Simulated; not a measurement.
# Si2S2Zr2, a composed functional: a self-consistent calculation at fixed positions

Program: an electronic-structure code (development build), plane waves with its own PAW datasets. The cell is a known structure type with other elements put in, at an estimated volume. It was generated, and needn't be a real material.

## Input

Lengths are in Å, energies in eV and positions fractional. Keys for the starting density, mixing and convergence are left out.

```yaml
crystal:
  lattice:
    - [3.428237, 0.0, 0.0]
    - [0.0, 3.428237, 0.0]
    - [0.0, 0.0, 7.791449]
  atoms:
    - { symbol: Si, position: [0.0, 0.0, 0.0] }
    - { symbol: Si, position: [0.5, 0.5, 0.0] }
    - { symbol: S, position: [0.0, 0.5, 0.615] }
    - { symbol: S, position: [0.5, 0.0, 0.385] }
    - { symbol: Zr, position: [0.0, 0.5, 0.269] }
    - { symbol: Zr, position: [0.5, 0.0, 0.731] }
kpoints:
  mp_grid: { grid: [5, 5, 3], shift: [0.5, 0.5, 0.5] }
magnetization:
  spin_polarized: false
scf:
  occupations: { method: fermi_dirac }
  lower_state_search: "off"
hamiltonian:
  pseudopotentials: { kind: paw }
  xc: { exchange: { slater: 0.45, rpbe: 0.55 }, correlation: lda }
basis:
  ecutwfc: 420
```

## Result

- Free energy: -11397.8231 eV per cell, -1899.6372 eV per atom (its zero depends on the PAW datasets)
- Energy extrapolated to zero smearing: -11397.8001 eV per cell
- Valence electrons: 44
- k-points at the start of the run: 12
- Spin: not polarised

Electrons near each atom are the smooth valence density's integral over a sphere (radii in Å: Si 1.40, S 1.32, Zr 1.40). The spheres may overlap, only waves up to 11 Å⁻¹ are summed, and the values aren't ionic charges.

| Atom | Electrons |
|---|---|
| Si 1 | 3.92 |
| Si 2 | 3.92 |
| S 3 | 5.63 |
| S 4 | 5.63 |
| Zr 5 | 10.35 |
| Zr 6 | 10.35 |

Long-wave Fourier components of the smooth valence density, as its integral over the cell times exp(-iG·r), in electrons:

| h k l | d, Å | Re | Im |
|---|---|---|---|
| 0 0 1 | 7.791 | -3.78 | 0.00 |
| 0 0 2 | 3.896 | -10.2 | 0.00 |
| 0 1 1 | 3.138 | 0.00 | 8.68 |
| 0 1 -1 | 3.138 | 0.00 | -8.68 |
| 1 0 1 | 3.138 | 0.00 | -8.68 |
| 1 0 -1 | 3.138 | 0.00 | 8.68 |
| 0 0 3 | 2.597 | 6.93 | 0.00 |
| 0 1 2 | 2.574 | 0.00 | 1.70 |
| 0 1 -2 | 2.574 | 0.00 | -1.70 |
| 1 0 2 | 2.574 | 0.00 | -1.70 |
| 1 0 -2 | 2.574 | 0.00 | 1.70 |
| 1 1 0 | 2.424 | -11.3 | 0.00 |
| 1 -1 0 | 2.424 | -11.3 | 0.00 |
| 1 1 1 | 2.315 | 4.00 | 0.00 |

This state isn't known to be the ground state.
